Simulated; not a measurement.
# Cl2H2Ca2, HSE06: a self-consistent calculation at fixed positions

Program: an electronic-structure code (development build), plane waves with its own PAW datasets. The cell matches entry 1534948 of the Crystallography Open Database, at 1.022 times its volume per atom.

## Input

Lengths are in Å, energies in eV and positions fractional. Keys for the starting density, mixing and convergence are left out.

```yaml
crystal:
  lattice:
    - [3.872516, 0.0, 0.0]
    - [0.0, 3.872516, 0.0]
    - [0.0, 0.0, 6.887719]
  atoms:
    - { symbol: Cl, position: [0.25, 0.25, 0.6495] }
    - { symbol: Cl, position: [0.75, 0.75, 0.3505] }
    - { symbol: H, position: [0.75, 0.25, 0.0] }
    - { symbol: H, position: [0.25, 0.75, 0.0] }
    - { symbol: Ca, position: [0.25, 0.25, 0.1949] }
    - { symbol: Ca, position: [0.75, 0.75, 0.8051] }
kpoints:
  mp_grid: { grid: [3, 3, 2], shift: [0, 0, 0] }
magnetization:
  spin_polarized: false
scf:
  occupations: { method: gaussian, width: 0.0469 }
hamiltonian:
  pseudopotentials: { kind: paw }
  xc: hse06
basis:
  ecutwfc: 420
```

## Result

The hybrid ran on the mesh above. Its free energy and density were then corrected to a 5×5×3 mesh, by adding the change that a PBE run showed between the two meshes.

- Free energy: -5836.8572 eV per cell, -972.8095 eV per atom (its zero depends on the PAW datasets)
- Valence electrons: 36
- k-points at the start of the run: 6
- Spin: not polarised

Electrons near each atom are the smooth valence density's integral over a sphere (radii in Å: Cl 1.28, H 0.66, Ca 1.40). The spheres may overlap, only waves up to 11 Å⁻¹ are summed, and the values aren't ionic charges.

| Atom | Electrons |
|---|---|
| Cl 1 | 6.27 |
| Cl 2 | 6.27 |
| H 3 | 0.67 |
| H 4 | 0.67 |
| Ca 5 | 8.35 |
| Ca 6 | 8.35 |

Long-wave Fourier components of the smooth valence density, as its integral over the cell times exp(-iG·r), in electrons:

| h k l | d, Å | Re | Im |
|---|---|---|---|
| 0 0 1 | 6.888 | 0.56 | 0.00 |
| 0 0 2 | 3.444 | -10.3 | 0.00 |
| 0 1 1 | 3.376 | -4.81 | 0.00 |
| 0 1 -1 | 3.376 | 4.81 | 0.00 |
| 1 0 1 | 3.376 | -4.81 | 0.00 |
| 1 0 -1 | 3.376 | 4.81 | 0.00 |
| 1 1 0 | 2.738 | -14.9 | 0.00 |
| 1 -1 0 | 2.738 | 14.9 | 0.00 |
| 0 1 2 | 2.573 | -11.4 | 0.00 |
| 0 1 -2 | 2.573 | 11.4 | 0.00 |
| 1 0 2 | 2.573 | -11.4 | 0.00 |
| 1 0 -2 | 2.573 | 11.4 | 0.00 |
| 1 1 1 | 2.545 | 1.30 | 0.00 |
| 1 1 -1 | 2.545 | 1.30 | 0.00 |

This state isn't known to be the ground state.
